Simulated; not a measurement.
# Sc2Ga2O2Pt2, PBE: a self-consistent calculation at fixed positions

Program: an electronic-structure code (development build), plane waves with its own PAW datasets. The cell is a known structure type with other elements put in, then strained and with its atoms displaced. It was generated, and needn't be a real material.

## Input

Lengths are in Å, energies in eV and positions fractional. Keys for the starting density, mixing and convergence are left out.

```yaml
crystal:
  lattice:
    - [1.748694, 3.022046, 0.049692]
    - [-1.757336, 3.027036, 0.021364]
    - [0.090114, -1.890028, 10.85908]
  atoms:
    - { symbol: Sc, position: [0.002427, 0.011309, 0.001627] }
    - { symbol: Sc, position: [0.489203, 0.513193, 0.502163] }
    - { symbol: Ga, position: [0.7436, 0.735853, 0.213797] }
    - { symbol: Ga, position: [0.279773, 0.25272, 0.784216] }
    - { symbol: O, position: [0.21778, 0.179846, 0.59494] }
    - { symbol: O, position: [0.811197, 0.799843, 0.397948] }
    - { symbol: Pt, position: [0.622946, 0.623524, 0.855771] }
    - { symbol: Pt, position: [0.380873, 0.383812, 0.146776] }
kpoints:
  mp_grid: { grid: [6, 6, 2], shift: [0.5, 0.5, 0.5] }
magnetization:
  spin_polarized: false
scf:
  occupations: { method: fermi_dirac }
  lower_state_search: "off"
hamiltonian:
  pseudopotentials: { kind: paw }
  xc: pbe
basis:
  ecutwfc: 420
```

## Result

- Free energy: -38020.3297 eV per cell, -4752.5412 eV per atom (its zero depends on the PAW datasets)
- Energy extrapolated to zero smearing: -38020.2867 eV per cell
- Valence electrons: 96
- k-points at the start of the run: 36
- Spin: not polarised

Electrons near each atom are the smooth valence density's integral over a sphere (radii in Å: Sc 1.40, Ga 1.40, O 0.95, Pt 1.40). The spheres may overlap, only waves up to 11 Å⁻¹ are summed, and the values aren't ionic charges.

| Atom | Electrons |
|---|---|
| Sc 1 | 10.20 |
| Sc 2 | 9.44 |
| Ga 3 | 13.62 |
| Ga 4 | 13.45 |
| O 5 | 5.64 |
| O 6 | 5.62 |
| Pt 7 | 17.86 |
| Pt 8 | 17.92 |

Long-wave Fourier components of the smooth valence density, as its integral over the cell times exp(-iG·r), in electrons:

| h k l | d, Å | Re | Im |
|---|---|---|---|
| 0 0 1 | 10.880 | 17.1 | -0.32 |
| 0 0 2 | 5.440 | -6.86 | -0.37 |
| 0 0 3 | 3.627 | -32.8 | 0.56 |
| 0 1 0 | 3.023 | -13.5 | 0.61 |
| 1 0 0 | 3.023 | -15.2 | -0.44 |
| 1 1 -1 | 3.005 | -14.8 | -0.11 |
| 0 1 -1 | 2.987 | -10.7 | -1.69 |
| 1 1 0 | 2.986 | -11.1 | 0.17 |
| 1 0 -1 | 2.964 | -10.2 | 2.70 |
| 1 0 1 | 2.864 | 10.9 | -0.74 |
| 0 1 1 | 2.844 | 10.5 | 0.47 |
| 1 1 -2 | 2.814 | 11.4 | -0.99 |
| 1 1 1 | 2.769 | 18.6 | -0.94 |
| 0 1 -2 | 2.756 | 18.9 | -0.09 |

This state isn't known to be the ground state.
